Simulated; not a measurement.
# Ni5Yb, PBE: a self-consistent calculation at fixed positions

Program: an electronic-structure code (development build), plane waves with its own PAW datasets. The cell is strained, with displaced atoms. It was generated, and needn't be a real material.

## Input

Lengths are in Å, energies in eV and positions fractional. Keys for the starting density, mixing and convergence are left out.

```yaml
crystal:
  lattice:
    - [4.810274, -0.082344, -0.073758]
    - [-2.476449, 4.23095, 0.077824]
    - [-0.060767, 0.038952, 3.996167]
  atoms:
    - { symbol: Ni, position: [0.493395, 0.986866, 0.489865], spin: 2.0 }
    - { symbol: Ni, position: [0.513794, 0.495471, 0.517523], spin: 2.0 }
    - { symbol: Ni, position: [0.983749, 0.478391, 0.501492], spin: 2.0 }
    - { symbol: Ni, position: [0.366271, 0.683617, 0.028358], spin: 2.0 }
    - { symbol: Ni, position: [0.673827, 0.349, 0.005324], spin: 2.0 }
    - { symbol: Yb, position: [0.020108, 0.027927, 0.961301], spin: 1.0 }
kpoints:
  mp_grid: { grid: [5, 4, 5], shift: [0.5, 0.5, 0.0] }
magnetization:
  spin_polarized: true
scf:
  occupations: { method: fermi_dirac }
hamiltonian:
  pseudopotentials: { kind: paw }
  xc: pbe
basis:
  ecutwfc: 420
```

## Result

- Free energy: -42994.6504 eV per cell, -7165.7751 eV per atom (its zero depends on the PAW datasets)
- Energy extrapolated to zero smearing: -42994.4656 eV per cell
- Valence electrons: 114
- k-points at the start of the run: 50
- Spin: collinear
- Total spin moment of the cell: about 1.9 μB

Electrons near each atom are the smooth valence density's integral over a sphere (radii in Å: Ni 1.38, Yb 1.40). The spheres may overlap, only waves up to 11 Å⁻¹ are summed, and the values aren't ionic charges. The spin moments are the program's own, from other spheres that don't overlap.

| Atom | Electrons | Spin moment, μB |
|---|---|---|
| Ni 1 | 17.91 | 0.38 |
| Ni 2 | 17.94 | 0.34 |
| Ni 3 | 17.92 | 0.37 |
| Ni 4 | 17.86 | 0.33 |
| Ni 5 | 17.92 | 0.33 |
| Yb 6 | 22.11 | 0.32 |

Long-wave Fourier components of the smooth valence density, as its integral over the cell times exp(-iG·r), in electrons:

| h k l | d, Å | Re | Im |
|---|---|---|---|
| 1 -1 0 | 4.231 | -9.62 | 0.65 |
| 0 1 0 | 4.187 | -11.6 | -3.07 |
| 1 0 0 | 4.109 | -13.7 | 2.04 |
| 0 0 1 | 3.994 | 3.07 | 2.21 |
| 1 -1 -1 | 2.958 | 16.0 | -5.92 |
| 0 1 1 | 2.918 | 18.2 | 2.14 |
| 1 0 -1 | 2.888 | 14.8 | -7.00 |
| 0 1 -1 | 2.864 | 12.7 | -3.02 |
| 1 -1 1 | 2.854 | 19.2 | 8.54 |
| 1 0 1 | 2.841 | 12.5 | 3.24 |
| 1 -2 0 | 2.450 | 25.9 | 6.29 |
| 2 -1 0 | 2.403 | 25.6 | -3.03 |
| 1 1 0 | 2.379 | 24.8 | -14.5 |
| 1 -2 -1 | 2.119 | 45.0 | 3.12 |

This state isn't known to be the ground state.
